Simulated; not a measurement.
# Sb4Fe2Dy11, PBE: a self-consistent calculation at fixed positions

Program: an electronic-structure code (development build), plane waves with its own PAW datasets. The cell is a crystal's, with a point defect. It was generated, and needn't be a real material.

## Input

Lengths are in Å, energies in eV and positions fractional. Keys for the starting density, mixing and convergence are left out.

```yaml
crystal:
  lattice:
    - [3.804977, 7.108899, 0.088507]
    - [-4.095312, 7.328653, 4.259976]
    - [0.134141, 0.026812, 8.605921]
  atoms:
    - { symbol: Sb, position: [0.337143, 0.336393, 0.331859] }
    - { symbol: Sb, position: [0.333674, 0.336188, 0.832983] }
    - { symbol: Sb, position: [0.664339, 0.670597, 0.16737] }
    - { symbol: Sb, position: [0.676388, 0.664587, 0.666057] }
    - { symbol: Fe, position: [0.992945, 0.991135, 0.245705] }
    - { symbol: Fe, position: [0.000257, 0.004549, 0.756235] }
    - { symbol: Dy, position: [0.614686, 0.395875, 0.051865] }
    - { symbol: Dy, position: [0.605365, 0.397831, 0.554585] }
    - { symbol: Dy, position: [0.39533, 0.007786, 0.248541] }
    - { symbol: Dy, position: [0.399245, 0.999743, 0.745089] }
    - { symbol: Dy, position: [0.003994, 0.589106, 0.458116] }
    - { symbol: Dy, position: [0.996059, 0.603476, 0.955708] }
    - { symbol: Dy, position: [0.243578, 0.761386, 0.118085] }
    - { symbol: Dy, position: [0.243776, 0.760604, 0.613847] }
    - { symbol: Dy, position: [0.763408, 0.998643, 0.995193] }
    - { symbol: Dy, position: [0.758589, 0.003978, 0.490296] }
    - { symbol: Dy, position: [0.994205, 0.243933, 0.373193] }
kpoints:
  mp_grid: { grid: [3, 3, 3], shift: [0.0, 0.5, 0.0] }
magnetization:
  spin_polarized: false
scf:
  occupations: { method: fermi_dirac }
  lower_state_search: "off"
hamiltonian:
  pseudopotentials: { kind: paw }
  xc: pbe
basis:
  ecutwfc: 420
```

## Result

- Free energy: -151526.7486 eV per cell, -8913.3382 eV per atom (its zero depends on the PAW datasets)
- Energy extrapolated to zero smearing: -151522.5423 eV per cell
- Valence electrons: 312
- k-points at the start of the run: 14
- Spin: not polarised

Electrons near each atom are the smooth valence density's integral over a sphere (radii in Å: Sb 1.40, Fe 1.40, Dy 1.40). The spheres may overlap, only waves up to 11 Å⁻¹ are summed, and the values aren't ionic charges.

| Atom | Electrons |
|---|---|
| Sb 1 | 13.27 |
| Sb 2 | 13.23 |
| Sb 3 | 13.28 |
| Sb 4 | 13.24 |
| Fe 5 | 15.47 |
| Fe 6 | 15.42 |
| Dy 7 | 17.85 |
| Dy 8 | 17.86 |
| Dy 9 | 17.86 |
| Dy 10 | 17.85 |
| Dy 11 | 17.87 |
| Dy 12 | 17.87 |
| Dy 13 | 17.98 |
| Dy 14 | 17.95 |
| Dy 15 | 17.98 |
| Dy 16 | 17.97 |
| Dy 17 | 17.97 |

Long-wave Fourier components of the smooth valence density, as its integral over the cell times exp(-iG·r), in electrons:

| h k l | d, Å | Re | Im |
|---|---|---|---|
| 0 0 1 | 7.447 | -12.4 | -13.5 |
| 0 1 1 | 7.282 | -11.0 | 12.2 |
| 1 1 0 | 7.205 | 20.5 | 16.8 |
| 0 1 0 | 7.120 | 19.8 | 16.3 |
| 1 0 0 | 6.820 | 4.98 | 2.99 |
| 1 1 1 | 5.944 | -9.67 | 10.7 |
| 1 0 -1 | 5.811 | -10.6 | 13.0 |
| 1 1 -1 | 4.648 | 9.90 | 12.4 |
| 1 2 1 | 4.631 | 13.3 | 12.6 |
| 1 0 1 | 4.497 | -8.65 | -9.65 |
| 1 -1 -1 | 4.369 | -9.03 | -12.0 |
| 0 1 2 | 4.301 | 3.23 | 6.67 |
| 1 2 0 | 4.208 | 22.3 | -4.52 |
| 0 1 -1 | 4.201 | 11.6 | 13.2 |

This state isn't known to be the ground state.
